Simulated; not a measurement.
# Li6Ag4Ge6, PBE: a self-consistent calculation at fixed positions

Program: an electronic-structure code (development build), plane waves with its own PAW datasets. The cell is strained, with displaced atoms. It was generated, and needn't be a real material.

## Input

Lengths are in Å, energies in eV and positions fractional. Keys for the starting density, mixing and convergence are left out.

```yaml
crystal:
  lattice:
    - [6.101664, 0.030601, 0.137439]
    - [0.030601, 6.263781, -0.039102]
    - [0.138419, -0.039381, 6.247851]
  atoms:
    - { symbol: Li, position: [0.74468, 0.287358, 0.264732] }
    - { symbol: Li, position: [0.232205, 0.731807, 0.752042] }
    - { symbol: Ag, position: [0.036491, 0.02606, 0.012191] }
    - { symbol: Ag, position: [0.507354, 0.014696, 0.518709] }
    - { symbol: Ag, position: [0.515109, 0.493388, 0.979072] }
    - { symbol: Ag, position: [0.045874, 0.472107, 0.524163] }
    - { symbol: Ge, position: [0.241565, 0.211072, 0.242391] }
    - { symbol: Ge, position: [0.277304, 0.256028, 0.756742] }
    - { symbol: Ge, position: [0.762752, 0.761726, 0.761061] }
    - { symbol: Ge, position: [0.717634, 0.744557, 0.229128] }
    - { symbol: Li, position: [0.011289, 0.020736, 0.522749] }
    - { symbol: Li, position: [0.493909, 0.97582, 0.981218] }
    - { symbol: Li, position: [0.486466, 0.518497, 0.498545] }
    - { symbol: Li, position: [0.993944, 0.501382, 0.973056] }
    - { symbol: Ge, position: [0.238043, 0.747673, 0.22657] }
    - { symbol: Ge, position: [0.731208, 0.214951, 0.794635] }
kpoints:
  mp_grid: { grid: [3, 3, 3], shift: [0.5, 0.5, 0.0] }
magnetization:
  spin_polarized: false
scf:
  occupations: { method: fermi_dirac }
  lower_state_search: "off"
hamiltonian:
  pseudopotentials: { kind: paw }
  xc: pbe
basis:
  ecutwfc: 420
```

## Result

- Free energy: -57360.1266 eV per cell, -3585.0079 eV per atom (its zero depends on the PAW datasets)
- Energy extrapolated to zero smearing: -57360.0503 eV per cell
- Valence electrons: 178
- k-points at the start of the run: 14
- Spin: not polarised

Electrons near each atom are the smooth valence density's integral over a sphere (radii in Å: Li 1.40, Ag 1.40, Ge 1.40). The spheres may overlap, only waves up to 11 Å⁻¹ are summed, and the values aren't ionic charges.

| Atom | Electrons |
|---|---|
| Li 1 | 2.75 |
| Li 2 | 2.91 |
| Ag 3 | 18.43 |
| Ag 4 | 18.27 |
| Ag 5 | 18.40 |
| Ag 6 | 18.23 |
| Ge 7 | 13.12 |
| Ge 8 | 13.19 |
| Ge 9 | 12.93 |
| Ge 10 | 12.85 |
| Li 11 | 2.94 |
| Li 12 | 3.24 |
| Li 13 | 2.88 |
| Li 14 | 2.98 |
| Ge 15 | 12.91 |
| Ge 16 | 13.08 |

Long-wave Fourier components of the smooth valence density, as its integral over the cell times exp(-iG·r), in electrons:

| h k l | d, Å | Re | Im |
|---|---|---|---|
| 0 1 0 | 6.263 | 4.68 | -6.99 |
| 0 0 1 | 6.243 | 8.88 | 6.35 |
| 1 0 0 | 6.097 | -4.39 | -6.83 |
| 1 0 1 | 4.463 | -18.4 | 1.02 |
| 0 1 -1 | 4.450 | -18.0 | 4.05 |
| 0 1 1 | 4.393 | 19.0 | -1.20 |
| 1 1 0 | 4.391 | -19.1 | -0.90 |
| 1 -1 0 | 4.346 | 19.5 | 1.86 |
| 1 0 -1 | 4.267 | 17.8 | 7.79 |
| 1 -1 1 | 3.637 | 43.6 | -11.2 |
| 1 1 1 | 3.632 | 34.7 | -13.4 |
| 1 1 -1 | 3.553 | 60.9 | -4.16 |
| 1 -1 -1 | 3.501 | 46.1 | -5.86 |
| 0 2 0 | 3.132 | -3.09 | -8.69 |

This state isn't known to be the ground state.
